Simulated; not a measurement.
# Cd3Bi, HSE06: a self-consistent calculation at fixed positions

Program: an electronic-structure code (development build), plane waves with its own PAW datasets. The cell is a known structure type with other elements put in, at an estimated volume. It was generated, and needn't be a real material.

## Input

Lengths are in Å, energies in eV and positions fractional. Keys for the starting density, mixing and convergence are left out.

```yaml
crystal:
  lattice:
    - [4.490933, 0.0, 0.0]
    - [0.0, 4.490933, 0.0]
    - [0.0, 0.0, 4.490933]
  atoms:
    - { symbol: Cd, position: [0.0, 0.5, 0.5] }
    - { symbol: Cd, position: [0.5, 0.0, 0.5] }
    - { symbol: Cd, position: [0.5, 0.5, 0.0] }
    - { symbol: Bi, position: [0.0, 0.0, 0.0] }
kpoints:
  mp_grid: { grid: [2, 2, 2], shift: [0, 0, 0] }
magnetization:
  spin_polarized: false
scf:
  occupations: { method: fermi_dirac, width: 0.0422 }
hamiltonian:
  pseudopotentials: { kind: paw }
  xc: hse06
basis:
  ecutwfc: 420
```

## Result

The hybrid ran on the mesh above. Its free energy and density were then corrected to a 4×4×4 mesh, by adding the change that a PBE run showed between the two meshes.

- Free energy: -37174.1966 eV per cell, -9293.5492 eV per atom (its zero depends on the PAW datasets)
- Valence electrons: 75
- k-points at the start of the run: 4
- Spin: not polarised

Electrons near each atom are the smooth valence density's integral over a sphere (radii in Å: Cd 1.40, Bi 1.40). The spheres may overlap, only waves up to 11 Å⁻¹ are summed, and the values aren't ionic charges.

| Atom | Electrons |
|---|---|
| Cd 1 | 18.71 |
| Cd 2 | 18.71 |
| Cd 3 | 18.71 |
| Bi 4 | 12.95 |

Long-wave Fourier components of the smooth valence density, as its integral over the cell times exp(-iG·r), in electrons:

| h k l | d, Å | Re | Im |
|---|---|---|---|
| 0 0 1 | 4.491 | -5.46 | 0.00 |
| 0 1 0 | 4.491 | -5.46 | 0.00 |
| 1 0 0 | 4.491 | -5.46 | 0.00 |
| 0 1 1 | 3.176 | -5.53 | 0.00 |
| 0 1 -1 | 3.176 | -5.53 | 0.00 |
| 1 0 1 | 3.176 | -5.53 | 0.00 |
| 1 0 -1 | 3.176 | -5.53 | 0.00 |
| 1 1 0 | 3.176 | -5.53 | 0.00 |
| 1 -1 0 | 3.176 | -5.53 | 0.00 |
| 1 1 1 | 2.593 | 42.8 | 0.00 |
| 1 1 -1 | 2.593 | 42.8 | 0.00 |
| 1 -1 1 | 2.593 | 42.8 | 0.00 |
| 1 -1 -1 | 2.593 | 42.8 | 0.00 |
| 0 0 2 | 2.245 | 36.9 | 0.00 |

This state isn't known to be the ground state.
